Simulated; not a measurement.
# Pt2S4Si2HoCr2, PBE: a self-consistent calculation at fixed positions

Program: an electronic-structure code (development build), plane waves with its own PAW datasets. The cell is a stack of two films. It was generated, and needn't be a real material.

## Input

Lengths are in Å, energies in eV and positions fractional. Keys for the starting density, mixing and convergence are left out.

```yaml
crystal:
  lattice:
    - [3.7334, -3.8e-05, 0.006145]
    - [4.6e-05, -4.475179, -0.004076]
    - [0.020131, 0.011134, 12.252268]
  atoms:
    - { symbol: Pt, position: [0.173279, 0.658174, 0.128532] }
    - { symbol: Pt, position: [0.633563, 0.631495, 0.40478] }
    - { symbol: S, position: [0.691291, 0.889068, 0.236926] }
    - { symbol: S, position: [0.191033, 0.861509, 0.484023] }
    - { symbol: S, position: [0.706918, 0.395021, 0.056138] }
    - { symbol: S, position: [0.119733, 0.35182, 0.321629] }
    - { symbol: Si, position: [0.059398, 0.711904, 0.923664] }
    - { symbol: Si, position: [0.020972, 0.664192, 0.729013] }
    - { symbol: Ho, position: [0.542564, 0.17819, 0.814869] }
    - { symbol: Cr, position: [0.495046, 0.647509, 0.608003] }
    - { symbol: Cr, position: [0.989673, 0.187046, 0.611129] }
kpoints:
  mp_grid: { grid: [5, 4, 2], shift: [0.5, 0.0, 0.0] }
magnetization:
  spin_polarized: false
scf:
  occupations: { method: fermi_dirac }
  lower_state_search: "off"
hamiltonian:
  pseudopotentials: { kind: paw }
  xc: pbe
basis:
  ecutwfc: 420
```

## Result

- Free energy: -47997.7418 eV per cell, -4363.4311 eV per atom (its zero depends on the PAW datasets)
- Energy extrapolated to zero smearing: -47997.2801 eV per cell
- Valence electrons: 117
- k-points at the start of the run: 22
- Spin: not polarised

Electrons near each atom are the smooth valence density's integral over a sphere (radii in Å: Pt 1.40, S 1.32, Si 1.40, Ho 1.40, Cr 1.40). The spheres may overlap, only waves up to 11 Å⁻¹ are summed, and the values aren't ionic charges.

| Atom | Electrons |
|---|---|
| Pt 1 | 17.03 |
| Pt 2 | 17.28 |
| S 3 | 5.30 |
| S 4 | 5.83 |
| S 5 | 5.35 |
| S 6 | 5.21 |
| Si 7 | 3.20 |
| Si 8 | 3.61 |
| Ho 9 | 18.94 |
| Cr 10 | 13.74 |
| Cr 11 | 13.23 |

Long-wave Fourier components of the smooth valence density, as its integral over the cell times exp(-iG·r), in electrons:

| h k l | d, Å | Re | Im |
|---|---|---|---|
| 0 0 1 | 12.252 | -14.8 | 5.57 |
| 0 0 2 | 6.126 | -3.39 | -9.84 |
| 0 1 0 | 4.475 | -14.0 | 9.70 |
| 0 1 -1 | 4.206 | -21.9 | -21.6 |
| 0 1 1 | 4.201 | 27.7 | 6.92 |
| 0 0 3 | 4.084 | -9.66 | -8.01 |
| 1 0 0 | 3.733 | -12.6 | 2.66 |
| 0 1 -2 | 3.617 | -18.8 | 6.43 |
| 0 1 2 | 3.611 | 1.71 | 18.4 |
| 1 0 1 | 3.575 | -1.08 | -18.3 |
| 1 0 -1 | 3.568 | 7.59 | 4.14 |
| 1 0 2 | 3.193 | -10.4 | -20.2 |
| 1 0 -2 | 3.183 | 21.4 | 18.2 |
| 0 0 4 | 3.063 | -32.0 | -14.0 |

This state isn't known to be the ground state.
